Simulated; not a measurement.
# RbF2Br2, BLYP: a self-consistent calculation at fixed positions

Program: an electronic-structure code (development build), plane waves with its own PAW datasets. The system is an isolated atom, molecule or cluster in a periodic box.

## Input

Lengths are in Å, energies in eV and positions fractional. Keys for the starting density, mixing and convergence are left out.

```yaml
crystal:
  lattice:
    - [17.210796, 0.0, 0.0]
    - [0.0, 17.210796, 0.0]
    - [0.0, 0.0, 17.210796]
  atoms:
    - { symbol: Rb, position: [0.5, 0.5, 0.5] }
    - { symbol: F, position: [0.659210579, 0.5, 0.5] }
    - { symbol: F, position: [0.5, 0.659210579, 0.5] }
    - { symbol: Br, position: [0.296574888, 0.5, 0.5] }
    - { symbol: Br, position: [0.5, 0.296574888, 0.5] }
kpoints:
  mp_grid: { grid: [1, 1, 1], shift: [0.0, 0.0, 0.0] }
magnetization:
  spin_polarized: false
scf:
  occupations: { method: fermi_dirac }
  lower_state_search: "off"
hamiltonian:
  pseudopotentials: { kind: paw }
  xc: blyp
basis:
  ecutwfc: 420
```

## Result

- Free energy: -10487.1327 eV per cell, -2097.4265 eV per atom (its zero depends on the PAW datasets)
- Energy extrapolated to zero smearing: -10486.7093 eV per cell
- Valence electrons: 37
- k-points at the start of the run: 1
- Spin: not polarised

Electrons near each atom are the smooth valence density's integral over a sphere (radii in Å: Rb 1.40, F 0.96, Br 1.40). The spheres may overlap, only waves up to 11 Å⁻¹ are summed, and the values aren't ionic charges.

| Atom | Electrons |
|---|---|
| Rb 1 | 7.43 |
| F 2 | 6.43 |
| F 3 | 6.43 |
| Br 4 | 5.72 |
| Br 5 | 5.72 |

Long-wave Fourier components of the smooth valence density, as its integral over the cell times exp(-iG·r), in electrons:

| h k l | d, Å | Re | Im |
|---|---|---|---|
| 0 0 1 | 17.211 | -36.3 | 0.00 |
| 0 1 0 | 17.211 | -28.1 | -0.44 |
| 1 0 0 | 17.211 | -28.1 | -0.44 |
| 0 1 1 | 12.170 | 27.6 | 0.32 |
| 0 1 -1 | 12.170 | 27.6 | 0.32 |
| 1 0 1 | 12.170 | 27.6 | 0.32 |
| 1 0 -1 | 12.170 | 27.6 | 0.32 |
| 1 1 0 | 12.170 | 19.5 | 0.62 |
| 1 -1 0 | 12.170 | 19.5 | 0.00 |
| 1 1 1 | 9.937 | -19.2 | -0.39 |
| 1 1 -1 | 9.937 | -19.2 | -0.39 |
| 1 -1 1 | 9.937 | -19.2 | 0.00 |
| 1 -1 -1 | 9.937 | -19.2 | 0.00 |
| 0 0 2 | 8.605 | 34.2 | 0.00 |

This state isn't known to be the ground state.
